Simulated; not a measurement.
# Hf2Cd2Si2H8, PBE: a self-consistent calculation at fixed positions

Program: an electronic-structure code (development build), plane waves with its own PAW datasets. The cell is a known structure type with other elements put in, at an estimated volume. It was generated, and needn't be a real material.

## Input

Lengths are in Å, energies in eV and positions fractional. Keys for the starting density, mixing and convergence are left out.

```yaml
crystal:
  lattice:
    - [-8.352666, 0.0, 0.0]
    - [0.0, -4.124749, 2.587295]
    - [0.0, 4.124749, 2.587295]
  atoms:
    - { symbol: Hf, position: [0.0, 0.0, 0.0] }
    - { symbol: Hf, position: [0.5, 0.0, 0.0] }
    - { symbol: Cd, position: [0.25, 0.61211, 0.27383] }
    - { symbol: Cd, position: [0.75, 0.27383, 0.61211] }
    - { symbol: Si, position: [0.25, 0.2701, 0.7057] }
    - { symbol: Si, position: [0.75, 0.7057, 0.2701] }
    - { symbol: H, position: [0.5834, 0.9133, 0.4641] }
    - { symbol: H, position: [0.4166, 0.4641, 0.9133] }
    - { symbol: H, position: [0.9166, 0.9133, 0.4641] }
    - { symbol: H, position: [0.0834, 0.4641, 0.9133] }
    - { symbol: H, position: [0.25, 0.9147, 0.7091] }
    - { symbol: H, position: [0.75, 0.7091, 0.9147] }
    - { symbol: H, position: [0.25, 0.1958, 0.3282] }
    - { symbol: H, position: [0.75, 0.3282, 0.1958] }
kpoints:
  mp_grid: { grid: [2, 4, 4], shift: [0.0, 0.0, 0.0] }
magnetization:
  spin_polarized: false
scf:
  occupations: { method: gaussian, width: 0.0741 }
  lower_state_search: "off"
hamiltonian:
  pseudopotentials: { kind: paw }
  xc: pbe
basis:
  ecutwfc: 420
```

## Result

- Free energy: -49340.0773 eV per cell, -3524.2912 eV per atom (its zero depends on the PAW datasets)
- Energy extrapolated to zero smearing: -49340.0635 eV per cell
- Valence electrons: 108
- k-points at the start of the run: 14
- Spin: not polarised

Electrons near each atom are the smooth valence density's integral over a sphere (radii in Å: Hf 1.40, Cd 1.40, Si 1.40, H 0.66). The spheres may overlap, only waves up to 11 Å⁻¹ are summed, and the values aren't ionic charges.

| Atom | Electrons |
|---|---|
| Hf 1 | 23.61 |
| Hf 2 | 23.61 |
| Cd 3 | 18.85 |
| Cd 4 | 18.85 |
| Si 5 | 3.50 |
| Si 6 | 3.50 |
| H 7 | 0.61 |
| H 8 | 0.61 |
| H 9 | 0.61 |
| H 10 | 0.61 |
| H 11 | 0.65 |
| H 12 | 0.65 |
| H 13 | 0.62 |
| H 14 | 0.62 |

Long-wave Fourier components of the smooth valence density, as its integral over the cell times exp(-iG·r), in electrons:

| h k l | d, Å | Re | Im |
|---|---|---|---|
| 0 0 1 | 4.384 | 26.3 | -5.43 |
| 0 1 0 | 4.384 | 26.3 | -5.43 |
| 2 0 0 | 4.176 | 3.43 | 0.00 |
| 0 1 -1 | 4.125 | 18.9 | 0.00 |
| 1 0 1 | 3.881 | -20.9 | -9.16 |
| 1 0 -1 | 3.881 | 20.9 | -9.16 |
| 1 1 0 | 3.881 | 20.9 | 9.16 |
| 1 -1 0 | 3.881 | -20.9 | 9.16 |
| 1 1 -1 | 3.698 | -24.3 | 0.00 |
| 1 -1 1 | 3.698 | 24.3 | 0.00 |
| 2 0 1 | 3.024 | 46.9 | 5.09 |
| 2 0 -1 | 3.024 | 46.9 | -5.09 |
| 2 1 0 | 3.024 | 46.9 | 5.09 |
| 2 -1 0 | 3.024 | 46.9 | -5.09 |

This state isn't known to be the ground state.
